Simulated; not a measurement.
# SeTi, B3LYP: a self-consistent calculation at fixed positions

Program: an electronic-structure code (development build), plane waves with its own PAW datasets. The cell is a known structure type with other elements put in, then strained and with its atoms displaced. It was generated, and needn't be a real material.

## Input

Lengths are in Å, energies in eV and positions fractional. Keys for the starting density, mixing and convergence are left out.

```yaml
crystal:
  lattice:
    - [3.52381, 0.000118, -0.000212]
    - [0.000118, 3.524407, -0.000177]
    - [-0.000212, -0.000177, 3.524348]
  atoms:
    - { symbol: Se, position: [0.014065, 0.004017, 0.004071], spin: 0.0 }
    - { symbol: Ti, position: [0.493541, 0.492564, 0.484285], spin: 1.0 }
kpoints:
  mp_grid: { grid: [5, 5, 5], shift: [0, 0, 0] }
magnetization:
  spin_polarized: true
scf:
  occupations: { method: fermi_dirac, width: 0.0182 }
hamiltonian:
  pseudopotentials: { kind: paw }
  xc: b3lyp
basis:
  ecutwfc: 420
```

## Result

- Free energy: -7985.4952 eV per cell, -3992.7476 eV per atom (its zero depends on the PAW datasets)
- Energy extrapolated to zero smearing: -7985.4952 eV per cell
- Valence electrons: 28
- k-points at the start of the run: 63
- Spin: collinear
- Total spin moment of the cell: about 2.0 μB

Electrons near each atom are the smooth valence density's integral over a sphere (radii in Å: Se 1.40, Ti 1.40). The spheres may overlap, only waves up to 11 Å⁻¹ are summed, and the values aren't ionic charges. The spin moments are the program's own, from other spheres that don't overlap.

| Atom | Electrons | Spin moment, μB |
|---|---|---|
| Se 1 | 15.13 | -0.02 |
| Ti 2 | 10.49 | 1.73 |

Long-wave Fourier components of the smooth valence density, as its integral over the cell times exp(-iG·r), in electrons:

| h k l | d, Å | Re | Im |
|---|---|---|---|
| 0 1 0 | 3.524 | 3.92 | -0.70 |
| 0 0 1 | 3.524 | 3.95 | -1.13 |
| 1 0 0 | 3.524 | 3.88 | -1.42 |
| 0 1 -1 | 2.492 | 15.8 | -0.32 |
| 1 0 -1 | 2.492 | 15.8 | -0.96 |
| 1 1 0 | 2.492 | 15.7 | -0.53 |
| 0 1 1 | 2.492 | 15.7 | 0.43 |
| 1 -1 0 | 2.492 | 15.8 | -0.64 |
| 1 0 1 | 2.492 | 15.6 | -0.20 |
| 1 1 -1 | 2.035 | 2.82 | -0.63 |
| 1 -1 -1 | 2.035 | 2.87 | 0.23 |
| 1 -1 1 | 2.035 | 2.84 | -1.15 |
| 1 1 1 | 2.035 | 2.86 | -2.01 |
| 0 2 0 | 1.762 | 11.0 | 0.06 |

This state isn't known to be the ground state.
